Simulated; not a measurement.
# F6CeCs2Na, revPBE +U: a self-consistent calculation at fixed positions

Program: an electronic-structure code (development build), plane waves with its own PAW datasets. The cell is a known structure type with other elements put in, then strained and with its atoms displaced. It was generated, and needn't be a real material.

## Input

Lengths are in Å, energies in eV and positions fractional. Keys for the starting density, mixing and convergence are left out.

```yaml
crystal:
  lattice:
    - [0.006919, 4.552992, 4.581283]
    - [4.580477, 0.004618, 4.583583]
    - [4.568093, 4.542908, 0.017002]
  atoms:
    - { symbol: F, position: [0.750637, 0.246231, 0.256962] }
    - { symbol: F, position: [0.27725, 0.718364, 0.257727] }
    - { symbol: F, position: [0.26617, 0.744389, 0.729848] }
    - { symbol: F, position: [0.751058, 0.253163, 0.756154] }
    - { symbol: F, position: [0.258025, 0.233708, 0.766262] }
    - { symbol: F, position: [0.745534, 0.750322, 0.238265] }
    - { symbol: Ce, position: [0.001726, 0.00401, 0.970093] }
    - { symbol: Cs, position: [0.274065, 0.240429, 0.255851] }
    - { symbol: Cs, position: [0.763315, 0.739329, 0.778848] }
    - { symbol: Na, position: [0.488816, 0.515016, 0.505117] }
kpoints:
  mp_grid: { grid: [4, 4, 4], shift: [0.0, 0.0, 0.0] }
magnetization:
  spin_polarized: true
scf:
  occupations: { method: fermi_dirac }
hamiltonian:
  pseudopotentials: { kind: paw }
  xc: revpbe
  hubbard:
    projectors: all-electron-ortho-atomic
    sites:
      - { species: Ce, l: f, u_eff: 4.16 }
      - { species: F, l: p, u_eff: 0.0 }
    v: [{ species: [Ce, F], l: [f, p], v: 1.49, r_cut: 2.542 }]
basis:
  ecutwfc: 420
```

## Result

- Free energy: -24300.0312 eV per cell, -2430.0031 eV per atom (its zero depends on the PAW datasets)
- Energy extrapolated to zero smearing: -24300.0312 eV per cell
- Valence electrons: 81
- k-points at the start of the run: 36
- Spin: collinear
- Total spin moment of the cell: about 1.0 μB

Electrons near each atom are the smooth valence density's integral over a sphere (radii in Å: F 0.96, Ce 1.40, Cs 1.40, Na 1.40). The spheres may overlap, only waves up to 11 Å⁻¹ are summed, and the values aren't ionic charges. The spin moments are the program's own, from other spheres that don't overlap.

| Atom | Electrons | Spin moment, μB |
|---|---|---|
| F 1 | 6.70 | 0.00 |
| F 2 | 6.71 | 0.00 |
| F 3 | 6.73 | 0.00 |
| F 4 | 6.75 | -0.01 |
| F 5 | 6.72 | -0.01 |
| F 6 | 6.72 | -0.01 |
| Ce 7 | 9.47 | 0.90 |
| Cs 8 | 6.72 | 0.00 |
| Cs 9 | 6.72 | 0.00 |
| Na 10 | 8.59 | 0.00 |

Long-wave Fourier components of the smooth valence density, as its integral over the cell times exp(-iG·r), in electrons:

| h k l | d, Å | Re | Im |
|---|---|---|---|
| 1 1 1 | 5.280 | -1.33 | 1.61 |
| 0 1 0 | 5.273 | -0.40 | 0.50 |
| 1 0 0 | 5.270 | -2.22 | -0.49 |
| 0 0 1 | 5.254 | 1.11 | 1.51 |
| 1 1 0 | 4.574 | 17.4 | -0.67 |
| 0 1 1 | 4.571 | 17.2 | 0.90 |
| 1 0 1 | 4.546 | 17.5 | 5.27 |
| 1 2 1 | 3.240 | 7.33 | -1.93 |
| 2 1 1 | 3.229 | 7.36 | -0.10 |
| 1 0 -1 | 3.226 | 7.42 | 0.12 |
| 1 -1 0 | 3.225 | 7.62 | 2.24 |
| 1 1 2 | 3.221 | 6.82 | -0.23 |
| 0 1 -1 | 3.219 | 7.49 | -2.77 |
| 2 2 1 | 2.762 | -1.21 | 0.99 |

This state isn't known to be the ground state. An open f shell has many self-consistent states, and a run often ends in a higher one.
